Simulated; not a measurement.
# ScGe, HSE06 with spin-orbit coupling: a self-consistent calculation at fixed positions

Program: an electronic-structure code (development build), plane waves with its own PAW datasets. The cell is a known structure type with other elements put in, at an estimated volume. It was generated, and needn't be a real material.

## Input

Lengths are in Å, energies in eV and positions fractional. Keys for the starting density, mixing and convergence are left out.

```yaml
crystal:
  lattice:
    - [0.0, 2.705113, 2.705113]
    - [2.705113, 0.0, 2.705113]
    - [2.705113, 2.705113, 0.0]
  atoms:
    - { symbol: Sc, position: [0.5, 0.5, 0.5] }
    - { symbol: Ge, position: [0.0, 0.0, 0.0] }
kpoints:
  mp_grid: { grid: [4, 4, 4], shift: [0, 0, 0] }
magnetization:
  noncollinear: true
  spin_orbit: true
scf:
  occupations: { method: fermi_dirac }
hamiltonian:
  pseudopotentials: { kind: paw_fr }
  xc: hse06
basis:
  ecutwfc: 420
```

## Result

The hybrid ran on the mesh above. Its free energy and density were then corrected to a 6×6×6 mesh, by adding the change that a PBE run showed between the two meshes.

- Free energy: -6432.1407 eV per cell, -3216.0704 eV per atom (its zero depends on the PAW datasets)
- Valence electrons: 25
- k-points at the start of the run: 8
- Spin: spinor wavefunctions, with every site's spin moment under 0.01 μB

Electrons near each atom are the smooth valence density's integral over a sphere (radii in Å: Sc 1.40, Ge 1.40). The spheres may overlap, only waves up to 11 Å⁻¹ are summed, and the values aren't ionic charges.

| Atom | Electrons |
|---|---|
| Sc 1 | 9.67 |
| Ge 2 | 13.15 |

Long-wave Fourier components of the smooth valence density, as the integral over the cell of the density times exp(-iG·r), in electrons:

| h k l | d, Å | Re | Im |
|---|---|---|---|
| 0 0 1 | 3.124 | 3.45 | 0.00 |
| 0 1 0 | 3.124 | 3.45 | 0.00 |
| 1 0 0 | 3.124 | 3.45 | 0.00 |
| 1 1 1 | 3.124 | 3.45 | 0.00 |
| 0 1 1 | 2.705 | 14.8 | 0.00 |
| 1 0 1 | 2.705 | 14.8 | 0.00 |
| 1 1 0 | 2.705 | 14.8 | 0.00 |
| 0 1 -1 | 1.913 | 10.8 | 0.00 |
| 1 0 -1 | 1.913 | 10.8 | 0.00 |
| 1 1 2 | 1.913 | 10.8 | 0.00 |
| 1 2 1 | 1.913 | 10.8 | 0.00 |
| 1 -1 0 | 1.913 | 10.8 | 0.00 |
| 2 1 1 | 1.913 | 10.8 | 0.00 |
| 1 1 -1 | 1.631 | 3.16 | 0.00 |

This state isn't known to be the ground state.
